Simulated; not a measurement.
# Cd2F2O2H2, a composed functional: a self-consistent calculation at fixed positions

Program: an electronic-structure code (development build), plane waves with its own PAW datasets. The cell is a known structure type with other elements put in, at an estimated volume, with no exact symmetry. It was generated, and needn't be a real material.

## Input

Lengths are in Å, energies in eV and positions fractional. Keys for the starting density, mixing and convergence are left out.

```yaml
crystal:
  lattice:
    - [1.68013062, 2.91969817, 0.07021078]
    - [-1.65139495, 2.90310853, 0.0603557]
    - [0.02765478, 0.21152449, 9.52661016]
  atoms:
    - { symbol: Cd, position: [0.359811, 0.317227, 0.995771] }
    - { symbol: Cd, position: [0.629543, 0.683128, 0.500752] }
    - { symbol: F, position: [0.336944, 0.340151, 0.337504] }
    - { symbol: F, position: [0.635162, 0.696014, 0.838759] }
    - { symbol: O, position: [0.0273, 0.985093, 0.096134] }
    - { symbol: O, position: [0.0145, 0.033768, 0.603784] }
    - { symbol: H, position: [0.991025, 0.057419, 0.995524] }
    - { symbol: H, position: [0.012907, 0.984001, 0.506301] }
kpoints:
  mp_grid: { grid: [6, 6, 2], shift: [0.0, 0.0, 0.0] }
magnetization:
  spin_polarized: false
scf:
  occupations: { method: gaussian, width: 0.0256 }
  lower_state_search: "off"
hamiltonian:
  pseudopotentials: { kind: paw }
  xc: { exchange: pbe, correlation: pbe }
basis:
  ecutwfc: 420
```

## Result

- Free energy: -19288.2217 eV per cell, -2411.0277 eV per atom (its zero depends on the PAW datasets)
- Energy extrapolated to zero smearing: -19288.2217 eV per cell
- Valence electrons: 68
- k-points at the start of the run: 40
- Spin: not polarised

Electrons near each atom are the smooth valence density's integral over a sphere (radii in Å: Cd 1.40, F 0.96, O 0.95, H 0.66). The spheres may overlap, only waves up to 11 Å⁻¹ are summed, and the values aren't ionic charges.

| Atom | Electrons |
|---|---|
| Cd 1 | 18.94 |
| Cd 2 | 18.96 |
| F 3 | 6.61 |
| F 4 | 6.63 |
| O 5 | 5.83 |
| O 6 | 5.87 |
| H 7 | 1.14 |
| H 8 | 1.21 |

Long-wave Fourier components of the smooth valence density, as its integral over the cell times exp(-iG·r), in electrons:

| h k l | d, Å | Re | Im |
|---|---|---|---|
| 0 0 1 | 9.519 | 0.21 | 0.85 |
| 0 0 2 | 4.760 | 32.2 | 1.89 |
| 0 0 3 | 3.173 | 0.62 | 1.36 |
| 1 1 0 | 2.909 | -6.33 | -2.03 |
| 1 0 0 | 2.903 | -14.0 | -2.30 |
| 0 1 0 | 2.879 | -5.75 | -0.10 |
| 1 1 1 | 2.817 | 7.63 | 18.8 |
| 1 0 1 | 2.798 | -6.84 | -15.6 |
| 0 1 1 | 2.769 | -6.30 | -16.6 |
| 1 0 -1 | 2.756 | 7.38 | -14.2 |
| 1 1 -1 | 2.748 | -8.80 | 19.0 |
| 0 1 -1 | 2.743 | 7.58 | -18.3 |
| 1 1 2 | 2.533 | -6.59 | -12.7 |
| 1 0 2 | 2.509 | -9.64 | -13.5 |

This state isn't known to be the ground state.
